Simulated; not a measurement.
# CePd3B, PBE: a self-consistent calculation at fixed positions

Program: an electronic-structure code (development build), plane waves with its own PAW datasets. The cell is disordered. It was generated, and needn't be a real material.

## Input

Lengths are in Å, energies in eV and positions fractional. Keys for the starting density, mixing and convergence are left out.

```yaml
crystal:
  lattice:
    - [4.350545, 0.193704, 0.104456]
    - [0.215156, 4.281579, -0.607632]
    - [0.292767, -0.092277, 4.191444]
  atoms:
    - { symbol: Ce, position: [0.440603, 0.320503, 0.459269] }
    - { symbol: Pd, position: [0.956775, 0.359363, 0.959085] }
    - { symbol: Pd, position: [0.505279, 0.748188, 0.02632] }
    - { symbol: Pd, position: [0.973106, 0.816266, 0.690506] }
    - { symbol: B, position: [0.952716, 0.011562, 0.260891] }
kpoints:
  mp_grid: { grid: [4, 4, 4], shift: [0.5, 0.5, 0.0] }
magnetization:
  spin_polarized: false
scf:
  occupations: { method: fermi_dirac }
  lower_state_search: "off"
hamiltonian:
  pseudopotentials: { kind: paw }
  xc: pbe
basis:
  ecutwfc: 420
```

## Result

- Free energy: -27650.1192 eV per cell, -5530.0238 eV per atom (its zero depends on the PAW datasets)
- Energy extrapolated to zero smearing: -27650.0294 eV per cell
- Valence electrons: 69
- k-points at the start of the run: 32
- Spin: not polarised

Electrons near each atom are the smooth valence density's integral over a sphere (radii in Å: Ce 1.40, Pd 1.40, B 1.15). The spheres may overlap, only waves up to 11 Å⁻¹ are summed, and the values aren't ionic charges.

| Atom | Electrons |
|---|---|
| Ce 1 | 9.54 |
| Pd 2 | 17.78 |
| Pd 3 | 17.60 |
| Pd 4 | 17.77 |
| B 5 | 2.81 |

Long-wave Fourier components of the smooth valence density, as its integral over the cell times exp(-iG·r), in electrons:

| h k l | d, Å | Re | Im |
|---|---|---|---|
| 1 0 0 | 4.313 | 8.87 | 4.73 |
| 0 1 0 | 4.251 | -4.51 | 9.67 |
| 0 0 1 | 4.125 | 15.5 | 10.6 |
| 0 1 -1 | 3.245 | -0.14 | 1.62 |
| 1 1 0 | 3.203 | -0.36 | -6.21 |
| 1 0 1 | 3.157 | -3.35 | 20.3 |
| 1 -1 0 | 2.878 | 1.72 | 6.00 |
| 1 0 -1 | 2.831 | 1.36 | -10.6 |
| 0 1 1 | 2.739 | -13.1 | 3.92 |
| 1 -1 1 | 2.598 | -4.26 | 22.6 |
| 1 1 -1 | 2.588 | 2.01 | -26.2 |
| 1 1 1 | 2.475 | -12.3 | -24.3 |
| 1 -1 -1 | 2.178 | -15.9 | 15.2 |
| 2 0 0 | 2.156 | 24.9 | 8.08 |

This state isn't known to be the ground state.
